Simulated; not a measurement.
# Mn2S8Cr4, r2SCAN: a self-consistent calculation at fixed positions

Program: an electronic-structure code (development build), plane waves with its own PAW datasets. The cell is a crystal's, with a point defect. It was generated, and needn't be a real material.

## Input

Lengths are in Å, energies in eV and positions fractional. Keys for the starting density, mixing and convergence are left out.

```yaml
crystal:
  lattice:
    - [-0.002341, 5.135822, 5.117124]
    - [5.132601, 0.006558, 5.108225]
    - [5.120001, 5.114324, 0.019158]
  atoms:
    - { symbol: Mn, position: [0.006244, 0.999391, 0.985992] }
    - { symbol: S, position: [0.249398, 0.253913, 0.243191] }
    - { symbol: Cr, position: [0.638997, 0.621451, 0.620139] }
    - { symbol: Cr, position: [0.117271, 0.628453, 0.621141] }
    - { symbol: Cr, position: [0.617311, 0.617987, 0.134958] }
    - { symbol: Cr, position: [0.625861, 0.116105, 0.628996] }
    - { symbol: S, position: [0.374323, 0.382201, 0.403249] }
    - { symbol: S, position: [0.409067, 0.867633, 0.867103] }
    - { symbol: S, position: [0.392058, 0.390757, 0.82668] }
    - { symbol: S, position: [0.860763, 0.409123, 0.877169] }
    - { symbol: S, position: [0.837045, 0.376998, 0.390937] }
    - { symbol: S, position: [0.866005, 0.855386, 0.877085] }
    - { symbol: Mn, position: [0.393615, 0.830604, 0.386693] }
    - { symbol: S, position: [0.86504, 0.864583, 0.401919] }
kpoints:
  mp_grid: { grid: [3, 3, 3], shift: [0.0, 0.0, 0.0] }
magnetization:
  spin_polarized: false
scf:
  occupations: { method: fermi_dirac }
  lower_state_search: "off"
hamiltonian:
  pseudopotentials: { kind: paw }
  xc: r2scan
basis:
  ecutwfc: 500
```

## Result

- Free energy: -28582.2071 eV per cell, -2041.5862 eV per atom (its zero depends on the PAW datasets)
- Energy extrapolated to zero smearing: -28581.8628 eV per cell
- Valence electrons: 134
- k-points at the start of the run: 14
- Spin: not polarised

Electrons near each atom are the smooth valence density's integral over a sphere (radii in Å: Mn 1.40, S 1.32, Cr 1.40). The spheres may overlap, only waves up to 11 Å⁻¹ are summed, and the values aren't ionic charges.

| Atom | Electrons |
|---|---|
| Mn 1 | 14.26 |
| S 2 | 5.15 |
| Cr 3 | 13.30 |
| Cr 4 | 13.35 |
| Cr 5 | 13.37 |
| Cr 6 | 13.32 |
| S 7 | 5.32 |
| S 8 | 5.39 |
| S 9 | 5.29 |
| S 10 | 5.41 |
| S 11 | 5.32 |
| S 12 | 5.38 |
| Mn 13 | 14.32 |
| S 14 | 5.39 |

Long-wave Fourier components of the smooth valence density, as the integral over the cell of the density times exp(-iG·r), in electrons:

| h k l | d, Å | Re | Im |
|---|---|---|---|
| 1 0 0 | 5.922 | -13.0 | 10.7 |
| 1 1 1 | 5.918 | -13.0 | -11.1 |
| 0 1 0 | 5.908 | -3.06 | 23.4 |
| 0 0 1 | 5.889 | -14.2 | 10.3 |
| 0 1 1 | 5.127 | 11.7 | -7.09 |
| 1 0 1 | 5.122 | 9.82 | 8.81 |
| 1 1 0 | 5.103 | 9.49 | -8.62 |
| 1 -1 0 | 3.629 | 7.76 | 1.86 |
| 2 1 1 | 3.625 | 23.4 | 0.94 |
| 1 2 1 | 3.621 | 7.70 | -1.94 |
| 1 1 2 | 3.618 | 23.2 | 2.68 |
| 1 0 -1 | 3.613 | 23.2 | -2.97 |
| 0 1 -1 | 3.605 | 7.58 | -5.36 |
| 2 0 1 | 3.094 | 27.6 | 8.37 |

This state isn't known to be the ground state. Spin polarisation was switched off, and a magnetic state may lie much lower.
